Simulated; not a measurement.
# Ag3Ho3Sn3, PBE: a self-consistent calculation at fixed positions

Program: an electronic-structure code (development build), plane waves with its own PAW datasets. The cell is a known structure type with other elements put in, at an estimated volume. It was generated, and needn't be a real material.

## Input

Lengths are in Å, energies in eV and positions fractional. Keys for the starting density, mixing and convergence are left out.

```yaml
crystal:
  lattice:
    - [7.32824384, 0.0, 0.0]
    - [-3.66412192, 6.34644522, 0.0]
    - [0.0, 0.0, 4.24141056]
  atoms:
    - { symbol: Ag, position: [0.0, 0.0, 0.0] }
    - { symbol: Ho, position: [0.5867, 0.0, 0.0], spin: 4.0 }
    - { symbol: Ho, position: [0.4133, 0.4133, 0.0], spin: 4.0 }
    - { symbol: Ho, position: [0.0, 0.5867, 0.0], spin: 4.0 }
    - { symbol: Sn, position: [0.2467, 0.0, 0.5] }
    - { symbol: Sn, position: [0.7533, 0.7533, 0.5] }
    - { symbol: Sn, position: [0.0, 0.2467, 0.5] }
    - { symbol: Ag, position: [0.3333, 0.6667, 0.5] }
    - { symbol: Ag, position: [0.6667, 0.3333, 0.5] }
kpoints:
  mp_grid: { grid: [3, 3, 4], shift: [0.0, 0.0, 0.5] }
magnetization:
  spin_polarized: true
scf:
  occupations: { method: methfessel_paxton, width: 0.0223 }
hamiltonian:
  pseudopotentials: { kind: paw }
  xc: pbe
basis:
  ecutwfc: 420
```

## Result

- Free energy: -74805.8398 eV per cell, -8311.7600 eV per atom (its zero depends on the PAW datasets)
- Energy extrapolated to zero smearing: -74805.8398 eV per cell
- Valence electrons: 162
- k-points at the start of the run: 18 (the crystal's symmetry wasn't imposed)
- Spin: collinear
- Total spin moment of the cell: about 10.7 μB

Electrons near each atom are the smooth valence density's integral over a sphere (radii in Å: Ag 1.40, Ho 1.40, Sn 1.40). The spheres may overlap, only waves up to 11 Å⁻¹ are summed, and the values aren't ionic charges. The spin moments are the program's own, from other spheres that don't overlap.

| Atom | Electrons | Spin moment, μB |
|---|---|---|
| Ag 1 | 18.35 | -0.01 |
| Ho 2 | 18.89 | 3.55 |
| Ho 3 | 18.89 | 3.55 |
| Ho 4 | 18.89 | 3.55 |
| Sn 5 | 12.40 | 0.00 |
| Sn 6 | 12.40 | 0.00 |
| Sn 7 | 12.40 | 0.00 |
| Ag 8 | 18.27 | 0.00 |
| Ag 9 | 18.27 | 0.00 |

Long-wave Fourier components of the smooth valence density, as the integral over the cell of the density times exp(-iG·r), in electrons:

| h k l | d, Å | Re | Im |
|---|---|---|---|
| 1 0 0 | 6.346 | -0.60 | 0.00 |
| 1 -1 0 | 6.346 | -0.62 | 0.00 |
| 0 1 0 | 6.346 | -0.60 | 0.00 |
| 0 0 1 | 4.241 | 2.60 | 0.00 |
| 2 -1 0 | 3.664 | 14.8 | -10.6 |
| 1 1 0 | 3.664 | 14.8 | 10.6 |
| 1 -2 0 | 3.664 | 14.8 | 10.6 |
| 1 0 1 | 3.526 | 7.74 | 0.00 |
| 1 0 -1 | 3.526 | 7.74 | 0.00 |
| 1 -1 1 | 3.526 | 7.75 | 0.00 |
| 1 -1 -1 | 3.526 | 7.75 | 0.00 |
| 0 1 1 | 3.526 | 7.74 | 0.00 |
| 0 1 -1 | 3.526 | 7.74 | 0.00 |
| 2 0 0 | 3.173 | 18.3 | 0.00 |

This state isn't known to be the ground state. An open f shell has many self-consistent states, and a run often ends in a higher one.
